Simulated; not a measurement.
# SeGe2, r2SCAN: a self-consistent calculation at fixed positions

Program: an electronic-structure code (development build), plane waves with its own PAW datasets. The cell is a crystal's, with a point defect. It was generated, and needn't be a real material.

## Input

Lengths are in Å, energies in eV and positions fractional. Keys for the starting density, mixing and convergence are left out.

```yaml
crystal:
  lattice:
    - [4.391623, 0.104283, 0.134176]
    - [2.067013, -4.890301, 0.210358]
    - [-0.121047, 0.104649, -3.839371]
  atoms:
    - { symbol: Se, position: [0.894823, 0.248658, 0.215074] }
    - { symbol: Ge, position: [0.410871, 0.154163, 0.722329] }
    - { symbol: Ge, position: [0.594201, 0.840176, 0.269041] }
kpoints:
  mp_grid: { grid: [5, 4, 5], shift: [0.5, 0.0, 0.0] }
magnetization:
  spin_polarized: false
scf:
  occupations: { method: fermi_dirac, width: 0.0406 }
  lower_state_search: "off"
hamiltonian:
  pseudopotentials: { kind: paw }
  xc: r2scan
basis:
  ecutwfc: 500
```

## Result

- Free energy: -14082.1303 eV per cell, -4694.0434 eV per atom (its zero depends on the PAW datasets)
- Energy extrapolated to zero smearing: -14082.1254 eV per cell
- Valence electrons: 44
- k-points at the start of the run: 51
- Spin: not polarised

Electrons near each atom are the smooth valence density's integral over a sphere (radii in Å: Se 1.40, Ge 1.40). The spheres may overlap, only waves up to 11 Å⁻¹ are summed, and the values aren't ionic charges.

| Atom | Electrons |
|---|---|
| Se 1 | 14.80 |
| Ge 2 | 12.79 |
| Ge 3 | 12.73 |

Long-wave Fourier components of the smooth valence density, as its integral over the cell times exp(-iG·r), in electrons:

| h k l | d, Å | Re | Im |
|---|---|---|---|
| 0 1 0 | 4.932 | 13.2 | -13.4 |
| 1 0 0 | 4.084 | -8.62 | 8.13 |
| 1 1 0 | 3.928 | -12.3 | -9.88 |
| 0 0 1 | 3.829 | -0.44 | -12.1 |
| 0 1 -1 | 3.114 | -6.88 | -2.09 |
| 0 1 1 | 2.942 | 3.63 | -1.78 |
| 1 1 -1 | 2.860 | 19.4 | 4.33 |
| 1 0 -1 | 2.844 | -12.2 | 9.83 |
| 1 0 1 | 2.745 | 19.9 | -6.41 |
| 1 -1 0 | 2.698 | -6.33 | 8.07 |
| 1 1 1 | 2.637 | -10.9 | -7.85 |
| 1 2 0 | 2.566 | -10.6 | -6.19 |
| 0 2 0 | 2.466 | -15.9 | -0.34 |
| 1 2 -1 | 2.219 | 19.6 | -7.83 |

This state isn't known to be the ground state.
